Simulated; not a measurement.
# Yb4Ge2, a composed functional +U: a self-consistent calculation at fixed positions

Program: an electronic-structure code (development build), plane waves with its own PAW datasets. The cell is a known structure type with other elements put in, then strained and with its atoms displaced. It was generated, and needn't be a real material.

## Input

Lengths are in Å, energies in eV and positions fractional. Keys for the starting density, mixing and convergence are left out.

```yaml
crystal:
  lattice:
    - [2.588216, 4.471614, -0.013544]
    - [-2.587834, 4.471394, -0.002879]
    - [-0.014025, -0.012469, 6.790787]
  atoms:
    - { symbol: Yb, position: [0.97571, 0.016336, 0.994662] }
    - { symbol: Yb, position: [0.002433, 0.004038, 0.507469] }
    - { symbol: Yb, position: [0.341315, 0.315963, 0.757223] }
    - { symbol: Yb, position: [0.668461, 0.648513, 0.232021] }
    - { symbol: Ge, position: [0.352405, 0.321688, 0.237413] }
    - { symbol: Ge, position: [0.682001, 0.634252, 0.750927] }
kpoints:
  mp_grid: { grid: [4, 4, 3], shift: [0.0, 0.5, 0.5] }
magnetization:
  spin_polarized: false
scf:
  occupations: { method: fermi_dirac }
hamiltonian:
  pseudopotentials: { kind: paw }
  xc: { exchange: { rpw86: 0.83, slater: 0.17 }, correlation: pbe }
  hubbard:
    projectors: all-electron-ortho-atomic
    sites: [{ species: Yb, l: f, u_eff: 2.36 }]
basis:
  ecutwfc: 420
```

## Result

- Free energy: -63800.2901 eV per cell, -10633.3817 eV per atom (its zero depends on the PAW datasets)
- Energy extrapolated to zero smearing: -63800.2386 eV per cell
- Valence electrons: 124
- k-points at the start of the run: 24
- Spin: not polarised

Electrons near each atom are the smooth valence density's integral over a sphere (radii in Å: Yb 1.40, Ge 1.40). The spheres may overlap, only waves up to 11 Å⁻¹ are summed, and the values aren't ionic charges.

| Atom | Electrons |
|---|---|
| Yb 1 | 22.11 |
| Yb 2 | 22.05 |
| Yb 3 | 22.11 |
| Yb 4 | 22.10 |
| Ge 5 | 12.85 |
| Ge 6 | 12.87 |

Eigenvalues of the Hubbard occupation matrices (for one spin):

- Yb 1 4f: 0.98 0.99 0.99 0.99 0.99 0.99 0.99
- Yb 2 4f: 0.99 0.99 0.99 0.99 0.99 0.99 0.99
- Yb 3 4f: 0.98 0.98 0.99 0.99 0.99 0.99 0.99
- Yb 4 4f: 0.98 0.98 0.99 0.99 0.99 0.99 0.99

Long-wave Fourier components of the smooth valence density, as its integral over the cell times exp(-iG·r), in electrons:

| h k l | d, Å | Re | Im |
|---|---|---|---|
| 0 0 1 | 6.791 | 4.58 | 1.92 |
| 1 0 0 | 4.480 | 6.96 | 4.63 |
| 0 1 0 | 4.480 | 6.76 | -6.56 |
| 1 1 0 | 4.471 | 10.4 | -1.66 |
| 1 0 -1 | 3.749 | -14.9 | 1.09 |
| 0 1 1 | 3.742 | 11.6 | 1.19 |
| 1 1 -1 | 3.741 | 10.7 | 1.77 |
| 0 1 -1 | 3.736 | -15.7 | -3.70 |
| 1 0 1 | 3.730 | 10.4 | 6.03 |
| 1 1 1 | 3.728 | -14.1 | 0.59 |
| 0 0 2 | 3.395 | -20.3 | -4.34 |
| 1 0 -2 | 2.713 | 52.7 | -0.52 |
| 1 1 -2 | 2.709 | 56.2 | 0.55 |
| 0 1 2 | 2.708 | 58.5 | 2.93 |

This state isn't known to be the ground state.
